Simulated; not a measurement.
# HPd6Sr2Zn, r2SCAN: a self-consistent calculation at fixed positions

Program: an electronic-structure code (development build), plane waves with its own PAW datasets. The cell is a known structure type with other elements put in, then strained and with its atoms displaced. It was generated, and needn't be a real material.

## Input

Lengths are in Å, energies in eV and positions fractional. Keys for the starting density, mixing and convergence are left out.

```yaml
crystal:
  lattice:
    - [0.03079, 5.915734, -0.020299]
    - [5.843781, 0.03079, -0.041695]
    - [2.967202, 2.987827, -4.187378]
  atoms:
    - { symbol: H, position: [0.494047, 0.491614, 0.002993] }
    - { symbol: Pd, position: [0.260436, 0.299119, 0.452466] }
    - { symbol: Pd, position: [0.722047, 0.734084, 0.514259] }
    - { symbol: Pd, position: [0.218573, 0.301856, 0.008166] }
    - { symbol: Pd, position: [0.272075, 0.770016, 0.016032] }
    - { symbol: Pd, position: [0.789168, 0.690956, 0.989835] }
    - { symbol: Pd, position: [0.708509, 0.241343, 0.987701] }
    - { symbol: Sr, position: [0.732612, 0.256585, 0.498494] }
    - { symbol: Sr, position: [0.273758, 0.749379, 0.495599] }
    - { symbol: Zn, position: [0.96222, 0.982676, 0.045468] }
kpoints:
  mp_grid: { grid: [4, 4, 4], shift: [0.0, 0.5, 0.5] }
magnetization:
  spin_polarized: false
scf:
  occupations: { method: gaussian, width: 0.0327 }
  lower_state_search: "off"
hamiltonian:
  pseudopotentials: { kind: paw }
  xc: r2scan
basis:
  ecutwfc: 500
```

## Result

- Free energy: -52365.9993 eV per cell, -5236.5999 eV per atom (its zero depends on the PAW datasets)
- Energy extrapolated to zero smearing: -52365.9986 eV per cell
- Valence electrons: 141
- k-points at the start of the run: 32
- Spin: not polarised

Electrons near each atom are the smooth valence density's integral over a sphere (radii in Å: H 0.66, Pd 1.40, Sr 1.40, Zn 1.40). The spheres may overlap, only waves up to 11 Å⁻¹ are summed, and the values aren't ionic charges.

| Atom | Electrons |
|---|---|
| H 1 | 0.66 |
| Pd 2 | 17.54 |
| Pd 3 | 17.89 |
| Pd 4 | 17.60 |
| Pd 5 | 17.61 |
| Pd 6 | 17.59 |
| Pd 7 | 17.68 |
| Sr 8 | 8.39 |
| Sr 9 | 8.43 |
| Zn 10 | 13.58 |

Long-wave Fourier components of the smooth valence density, as its integral over the cell times exp(-iG·r), in electrons:

| h k l | d, Å | Re | Im |
|---|---|---|---|
| 1 0 1 | 4.835 | 5.39 | -1.37 |
| 0 1 1 | 4.813 | 3.58 | -2.42 |
| 1 0 0 | 4.804 | 4.44 | 1.68 |
| 0 1 0 | 4.748 | -4.53 | 1.38 |
| 1 1 1 | 4.179 | 24.4 | 2.71 |
| 0 0 1 | 4.156 | 26.4 | -6.13 |
| 1 -1 0 | 4.136 | 21.5 | 1.90 |
| 1 1 2 | 2.969 | -6.84 | -5.79 |
| 2 0 1 | 2.958 | -1.50 | 5.02 |
| 1 -1 -1 | 2.939 | -9.98 | -1.53 |
| 1 1 0 | 2.925 | -5.18 | 4.24 |
| 1 -1 1 | 2.924 | -6.06 | -9.69 |
| 0 2 1 | 2.921 | 1.44 | -2.04 |
| 2 1 2 | 2.534 | -5.35 | -0.46 |

This state isn't known to be the ground state.
